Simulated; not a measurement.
# Zn2C2O6, a composed functional: a self-consistent calculation at fixed positions

Program: an electronic-structure code (development build), plane waves with its own PAW datasets. The cell is disordered. It was generated, and needn't be a real material.

## Input

Lengths are in Å, energies in eV and positions fractional. Keys for the starting density, mixing and convergence are left out.

```yaml
crystal:
  lattice:
    - [4.114486, -0.360248, 0.221867]
    - [0.867084, 5.068496, -0.047449]
    - [-0.142996, 0.357786, 4.755396]
  atoms:
    - { symbol: Zn, position: [0.412509, 0.742165, 0.145413] }
    - { symbol: Zn, position: [0.598305, 0.995488, 0.606281] }
    - { symbol: C, position: [0.669233, 0.414715, 0.846764] }
    - { symbol: C, position: [0.76184, 0.099905, 0.13355] }
    - { symbol: O, position: [0.040111, 0.420122, 0.139106] }
    - { symbol: O, position: [0.119208, 0.057422, 0.860828] }
    - { symbol: O, position: [0.694024, 0.412331, 0.417526] }
    - { symbol: O, position: [0.91981, 0.727854, 0.908411] }
    - { symbol: O, position: [0.253831, 0.569366, 0.672025] }
    - { symbol: O, position: [0.119038, 0.259718, 0.510422] }
kpoints:
  mp_grid: { grid: [5, 4, 4], shift: [0.0, 0.5, 0.0] }
magnetization:
  spin_polarized: false
scf:
  occupations: { method: fermi_dirac, width: 0.0494 }
  lower_state_search: "off"
hamiltonian:
  pseudopotentials: { kind: paw }
  xc: { exchange: { b88: 0.77, pbe: 0.23 }, correlation: vwn5 }
basis:
  ecutwfc: 420
```

## Result

- Free energy: -10658.3969 eV per cell, -1065.8397 eV per atom (its zero depends on the PAW datasets)
- Energy extrapolated to zero smearing: -10658.3848 eV per cell
- Valence electrons: 68
- k-points at the start of the run: 40
- Spin: not polarised

Electrons near each atom are the smooth valence density's integral over a sphere (radii in Å: Zn 1.40, C 1.06, O 0.95). The spheres may overlap, only waves up to 11 Å⁻¹ are summed, and the values aren't ionic charges.

| Atom | Electrons |
|---|---|
| Zn 1 | 10.94 |
| Zn 2 | 10.92 |
| C 3 | 3.13 |
| C 4 | 3.16 |
| O 5 | 5.36 |
| O 6 | 5.43 |
| O 7 | 5.37 |
| O 8 | 5.41 |
| O 9 | 5.34 |
| O 10 | 5.33 |

Long-wave Fourier components of the smooth valence density, as the integral over the cell of the density times exp(-iG·r), in electrons:

| h k l | d, Å | Re | Im |
|---|---|---|---|
| 0 1 0 | 5.117 | -0.57 | 1.98 |
| 0 0 1 | 4.762 | 0.93 | 3.73 |
| 1 0 0 | 4.122 | -2.44 | -0.21 |
| 0 1 1 | 3.592 | -0.52 | 18.0 |
| 0 1 -1 | 3.389 | -2.93 | 3.67 |
| 1 1 0 | 3.344 | -1.65 | -5.18 |
| 1 0 1 | 3.136 | 6.75 | -0.69 |
| 1 0 -1 | 3.098 | 6.70 | -6.13 |
| 1 -1 0 | 3.091 | -9.39 | 12.5 |
| 1 1 1 | 2.801 | -4.50 | -8.35 |
| 1 1 -1 | 2.677 | 15.3 | 0.18 |
| 1 -1 -1 | 2.624 | -2.42 | -7.81 |
| 1 -1 1 | 2.562 | 7.51 | 1.45 |
| 0 2 0 | 2.558 | 3.07 | -0.01 |

This state isn't known to be the ground state.
